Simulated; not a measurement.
# SbS4Cu3, r2SCAN +U: a self-consistent calculation at fixed positions

Program: an electronic-structure code (development build), plane waves with its own PAW datasets. The cell is strained, with displaced atoms. It was generated, and needn't be a real material.

## Input

Lengths are in Å, energies in eV and positions fractional. Keys for the starting density, mixing and convergence are left out.

```yaml
crystal:
  lattice:
    - [-0.056085, 5.40886, 0.015099]
    - [5.36693, -0.056085, -0.029529]
    - [2.684952, 2.661289, -5.417391]
  atoms:
    - { symbol: Sb, position: [0.997269, 0.009088, 0.998729] }
    - { symbol: S, position: [0.37311, 0.369654, 0.749854] }
    - { symbol: S, position: [0.616221, 0.123001, 0.257951] }
    - { symbol: S, position: [0.876293, 0.875693, 0.741558] }
    - { symbol: S, position: [0.135738, 0.626324, 0.246231] }
    - { symbol: Cu, position: [0.758936, 0.245564, 0.497872] }
    - { symbol: Cu, position: [0.262193, 0.754395, 0.498542] }
    - { symbol: Cu, position: [0.517274, 0.502969, 0.994271] }
kpoints:
  mp_grid: { grid: [4, 4, 4], shift: [0.5, 0.0, 0.5] }
magnetization:
  spin_polarized: true
scf:
  occupations: { method: gaussian, width: 0.0146 }
hamiltonian:
  pseudopotentials: { kind: paw }
  xc: r2scan
  hubbard:
    projectors: all-electron-ortho-atomic
    sites: [{ species: Cu, l: d, u_eff: 2.83 }]
basis:
  ecutwfc: 500
```

## Result

- Free energy: -30017.5771 eV per cell, -3752.1971 eV per atom (its zero depends on the PAW datasets)
- Energy extrapolated to zero smearing: -30017.5771 eV per cell
- Valence electrons: 96
- k-points at the start of the run: 32
- Spin: collinear, with every site's spin moment under 0.01 μB

Electrons near each atom are the smooth valence density's integral over a sphere (radii in Å: Sb 1.40, S 1.32, Cu 1.40). The spheres may overlap, only waves up to 11 Å⁻¹ are summed, and the values aren't ionic charges.

| Atom | Electrons |
|---|---|
| Sb 1 | 13.30 |
| S 2 | 5.51 |
| S 3 | 5.50 |
| S 4 | 5.48 |
| S 5 | 5.43 |
| Cu 6 | 18.71 |
| Cu 7 | 18.75 |
| Cu 8 | 18.70 |

Long-wave Fourier components of the smooth valence density, as the integral over the cell of the density times exp(-iG·r), in electrons:

| h k l | d, Å | Re | Im |
|---|---|---|---|
| 0 0 1 | 5.410 | -5.49 | 0.33 |
| 1 0 0 | 4.848 | -5.87 | 1.61 |
| 0 1 1 | 4.828 | -6.54 | -0.74 |
| 1 0 1 | 4.827 | -5.11 | 1.54 |
| 0 1 0 | 4.787 | -4.22 | -0.38 |
| 1 -1 0 | 3.849 | -5.76 | 1.43 |
| 1 1 1 | 3.770 | -5.77 | -0.47 |
| 1 -1 -1 | 3.154 | 53.5 | -15.0 |
| 1 -1 1 | 3.119 | 53.5 | 9.45 |
| 1 1 2 | 3.099 | 53.6 | -13.4 |
| 1 1 0 | 3.087 | 53.0 | 6.75 |
| 0 1 2 | 3.009 | -4.66 | -1.01 |
| 1 0 -1 | 3.008 | -5.38 | 1.69 |
| 1 0 2 | 2.993 | -6.26 | 0.66 |

This state isn't known to be the ground state.
